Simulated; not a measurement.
# Cs2Sb6Re, PBE: a self-consistent calculation at fixed positions

Program: an electronic-structure code (development build), plane waves with its own PAW datasets. The cell is a known structure type with other elements put in, at an estimated volume. It was generated, and needn't be a real material.

## Input

Lengths are in Å, energies in eV and positions fractional. Keys for the starting density, mixing and convergence are left out.

```yaml
crystal:
  lattice:
    - [0.0, 5.179616, 5.179616]
    - [5.179616, 0.0, 5.179616]
    - [5.179616, 5.179616, 0.0]
  atoms:
    - { symbol: Cs, position: [0.25, 0.25, 0.25] }
    - { symbol: Cs, position: [0.75, 0.75, 0.75] }
    - { symbol: Sb, position: [0.7698, 0.2302, 0.2302] }
    - { symbol: Sb, position: [0.2302, 0.7698, 0.2302] }
    - { symbol: Sb, position: [0.2302, 0.7698, 0.7698] }
    - { symbol: Sb, position: [0.7698, 0.2302, 0.7698] }
    - { symbol: Sb, position: [0.2302, 0.2302, 0.7698] }
    - { symbol: Sb, position: [0.7698, 0.7698, 0.2302] }
    - { symbol: Re, position: [0.0, 0.0, 0.0] }
kpoints:
  mp_grid: { grid: [3, 3, 3], shift: [0.0, 0.0, 0.0] }
magnetization:
  spin_polarized: false
scf:
  occupations: { method: fermi_dirac }
  lower_state_search: "off"
hamiltonian:
  pseudopotentials: { kind: paw }
  xc: pbe
basis:
  ecutwfc: 420
```

## Result

- Free energy: -61110.4540 eV per cell, -6790.0504 eV per atom (its zero depends on the PAW datasets)
- Energy extrapolated to zero smearing: -61110.3573 eV per cell
- Valence electrons: 123
- k-points at the start of the run: 4
- Spin: not polarised

Electrons near each atom are the smooth valence density's integral over a sphere (radii in Å: Cs 1.40, Sb 1.40, Re 1.40). The spheres may overlap, only waves up to 11 Å⁻¹ are summed, and the values aren't ionic charges.

| Atom | Electrons |
|---|---|
| Cs 1 | 6.74 |
| Cs 2 | 6.74 |
| Sb 3 | 13.21 |
| Sb 4 | 13.21 |
| Sb 5 | 13.21 |
| Sb 6 | 13.21 |
| Sb 7 | 13.21 |
| Sb 8 | 13.21 |
| Re 9 | 14.82 |

Long-wave Fourier components of the smooth valence density, as its integral over the cell times exp(-iG·r), in electrons:

| h k l | d, Å | Re | Im |
|---|---|---|---|
| 0 0 1 | 5.981 | 22.3 | 0.00 |
| 0 1 0 | 5.981 | 22.3 | 0.00 |
| 1 0 0 | 5.981 | 22.3 | 0.00 |
| 1 1 1 | 5.981 | 22.3 | 0.00 |
| 0 1 1 | 5.180 | 25.4 | 0.00 |
| 1 0 1 | 5.180 | 25.4 | 0.00 |
| 1 1 0 | 5.180 | 25.4 | 0.00 |
| 1 2 1 | 3.663 | -0.90 | 0.00 |
| 2 1 1 | 3.663 | -0.90 | 0.00 |
| 0 1 -1 | 3.663 | -0.90 | 0.00 |
| 1 0 -1 | 3.663 | -0.90 | 0.00 |
| 1 1 2 | 3.663 | -0.90 | 0.00 |
| 1 -1 0 | 3.663 | -0.90 | 0.00 |
| 0 1 2 | 3.123 | 6.61 | 0.00 |

This state isn't known to be the ground state.
